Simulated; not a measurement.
# Cu2Cr2S4, r2SCAN +U: a self-consistent calculation at fixed positions

Program: an electronic-structure code (development build), plane waves with its own PAW datasets. The cell matches entry 9012112 of the Crystallography Open Database, at 0.990 times its volume per atom.

## Input

Lengths are in Å, energies in eV and positions fractional. Keys for the starting density, mixing and convergence are left out.

```yaml
crystal:
  lattice:
    - [1.73042452, 0.99906006, 6.18397557]
    - [-3.46084904, 1.99812012, 12.36795114]
    - [0.0, -1.99812012, 6.18397557]
  atoms:
    - { symbol: Cu, position: [0.1475, 0.07375, 0.1475] }
    - { symbol: Cu, position: [0.1475, 0.57375, 0.1475] }
    - { symbol: Cr, position: [0.0, 0.0, 0.0] }
    - { symbol: Cr, position: [0.0, 0.5, 0.0] }
    - { symbol: S, position: [0.2661, 0.13305, 0.2661] }
    - { symbol: S, position: [0.2661, 0.63305, 0.2661] }
    - { symbol: S, position: [0.7417, 0.37085, 0.7417] }
    - { symbol: S, position: [0.7417, 0.87085, 0.7417] }
kpoints:
  mp_grid: { grid: [6, 3, 6], shift: [0.0, 0.0, 0.0] }
magnetization:
  spin_polarized: true
scf:
  occupations: { method: methfessel_paxton, width: 0.1805 }
hamiltonian:
  pseudopotentials: { kind: paw }
  xc: r2scan
  hubbard:
    projectors: all-electron-ortho-atomic
    sites:
      - { species: Cr, l: d, u_eff: 2.45 }
      - { species: Cu, l: d, u_eff: 4.16 }
basis:
  ecutwfc: 500
```

## Result

- Free energy: -23653.6381 eV per cell, -2956.7048 eV per atom (its zero depends on the PAW datasets)
- Energy extrapolated to zero smearing: -23653.6381 eV per cell
- Valence electrons: 90
- k-points at the start of the run: 34
- Spin: collinear
- Total spin moment of the cell: about 6.0 μB

Electrons near each atom are the smooth valence density's integral over a sphere (radii in Å: Cu 1.40, Cr 1.40, S 1.32). The spheres may overlap, only waves up to 11 Å⁻¹ are summed, and the values aren't ionic charges. The spin moments are the program's own, from other spheres that don't overlap.

| Atom | Electrons | Spin moment, μB |
|---|---|---|
| Cu 1 | 18.67 | -0.01 |
| Cu 2 | 18.67 | -0.01 |
| Cr 3 | 13.46 | 2.86 |
| Cr 4 | 13.46 | 2.86 |
| S 5 | 5.59 | -0.12 |
| S 6 | 5.59 | -0.12 |
| S 7 | 5.60 | -0.07 |
| S 8 | 5.60 | -0.07 |

Long-wave Fourier components of the smooth valence density, as its integral over the cell times exp(-iG·r), in electrons:

| h k l | d, Å | Re | Im |
|---|---|---|---|
| 1 2 1 | 6.184 | -3.68 | -12.8 |
| 2 4 2 | 3.092 | 31.4 | 21.0 |
| 0 2 0 | 2.959 | 35.2 | -23.2 |
| 0 0 1 | 2.959 | 35.2 | -23.2 |
| 1 0 0 | 2.959 | 35.2 | -23.2 |
| 1 0 1 | 2.852 | 0.54 | -27.0 |
| 1 2 0 | 2.852 | 0.54 | -27.0 |
| 0 2 1 | 2.852 | 0.54 | -27.0 |
| 1 4 1 | 2.517 | 0.74 | 13.7 |
| 2 2 1 | 2.517 | 0.74 | 13.7 |
| 1 2 2 | 2.517 | 0.74 | 13.7 |
| 2 2 2 | 2.332 | 11.1 | 25.8 |
| 2 4 1 | 2.332 | 11.1 | 25.8 |
| 1 4 2 | 2.332 | 11.1 | 25.8 |

This state isn't known to be the ground state.
